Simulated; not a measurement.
# V2Mn4O8, PBE +U: a self-consistent calculation at fixed positions

Program: an electronic-structure code (development build), plane waves with its own PAW datasets. The cell is a known structure type with other elements put in, at an estimated volume. It was generated, and needn't be a real material.

## Input

Lengths are in Å, energies in eV and positions fractional. Keys for the starting density, mixing and convergence are left out.

```yaml
crystal:
  lattice:
    - [0.0, 5.63124494, 0.0]
    - [5.63124494, 0.0, 0.0]
    - [2.81562247, 2.81562247, -4.56438631]
  atoms:
    - { symbol: V, position: [0.0, 0.0, 0.0] }
    - { symbol: V, position: [0.75, 0.25, 0.5] }
    - { symbol: Mn, position: [0.875, 0.625, 0.75] }
    - { symbol: Mn, position: [0.375, 0.625, 0.25] }
    - { symbol: Mn, position: [0.375, 0.625, 0.75] }
    - { symbol: Mn, position: [0.375, 0.125, 0.25] }
    - { symbol: O, position: [0.624, 0.377, 0.246] }
    - { symbol: O, position: [0.127, 0.38, 0.746] }
    - { symbol: O, position: [0.13, 0.377, 0.246] }
    - { symbol: O, position: [0.127, 0.874, 0.746] }
    - { symbol: O, position: [0.126, 0.873, 0.254] }
    - { symbol: O, position: [0.623, 0.376, 0.754] }
    - { symbol: O, position: [0.62, 0.873, 0.254] }
    - { symbol: O, position: [0.623, 0.87, 0.754] }
kpoints:
  mp_grid: { grid: [4, 4, 4], shift: [0.0, 0.0, 0.5] }
magnetization:
  spin_polarized: true
scf:
  occupations: { method: methfessel_paxton, width: 0.0633 }
hamiltonian:
  pseudopotentials: { kind: paw }
  xc: pbe
  hubbard:
    projectors: all-electron-ortho-atomic
    sites:
      - { species: Mn, l: d, u_eff: 1.64 }
      - { species: V, l: d, u_eff: 1.08 }
      - { species: O, l: p, u_eff: 2.83 }
basis:
  ecutwfc: 420
```

## Result

- Free energy: -25950.5542 eV per cell, -1853.6110 eV per atom (its zero depends on the PAW datasets)
- Energy extrapolated to zero smearing: -25950.5551 eV per cell
- Valence electrons: 134
- k-points at the start of the run: 32 (the crystal's symmetry wasn't imposed)
- Spin: collinear
- Total spin moment of the cell: about 0.0 μB

Electrons near each atom are the smooth valence density's integral over a sphere (radii in Å: V 1.40, Mn 1.40, O 0.95). The spheres may overlap, only waves up to 11 Å⁻¹ are summed, and the values aren't ionic charges. The spin moments are the program's own, from other spheres that don't overlap.

| Atom | Electrons | Spin moment, μB |
|---|---|---|
| V 1 | 13.42 | -1.08 |
| V 2 | 13.42 | 1.08 |
| Mn 3 | 14.84 | 3.73 |
| Mn 4 | 14.84 | -3.73 |
| Mn 5 | 14.84 | -3.73 |
| Mn 6 | 14.84 | 3.73 |
| O 7 | 5.84 | 0.00 |
| O 8 | 5.84 | 0.00 |
| O 9 | 5.84 | -0.04 |
| O 10 | 5.84 | 0.04 |
| O 11 | 5.84 | 0.04 |
| O 12 | 5.84 | 0.00 |
| O 13 | 5.84 | 0.00 |
| O 14 | 5.84 | -0.04 |

Long-wave Fourier components of the smooth valence density, as its integral over the cell times exp(-iG·r), in electrons:

| h k l | d, Å | Re | Im |
|---|---|---|---|
| 0 1 0 | 4.793 | -7.80 | 7.81 |
| 0 1 1 | 4.793 | -7.81 | -7.80 |
| 1 0 0 | 4.793 | -7.80 | -7.81 |
| 1 0 1 | 4.793 | -7.81 | 7.80 |
| 1 1 0 | 3.001 | 16.4 | 0.00 |
| 1 1 2 | 3.001 | 16.4 | 0.00 |
| 1 -1 1 | 3.001 | 16.4 | 0.00 |
| 1 -1 -1 | 3.001 | 16.4 | 0.00 |
| 0 2 1 | 2.816 | 15.7 | 0.00 |
| 2 0 1 | 2.816 | 15.7 | 0.00 |
| 0 1 2 | 2.677 | 21.0 | -21.0 |
| 0 1 -1 | 2.677 | 21.0 | 21.0 |
| 1 0 2 | 2.677 | 21.0 | 21.0 |
| 1 0 -1 | 2.677 | 21.0 | -21.0 |

This state isn't known to be the ground state.
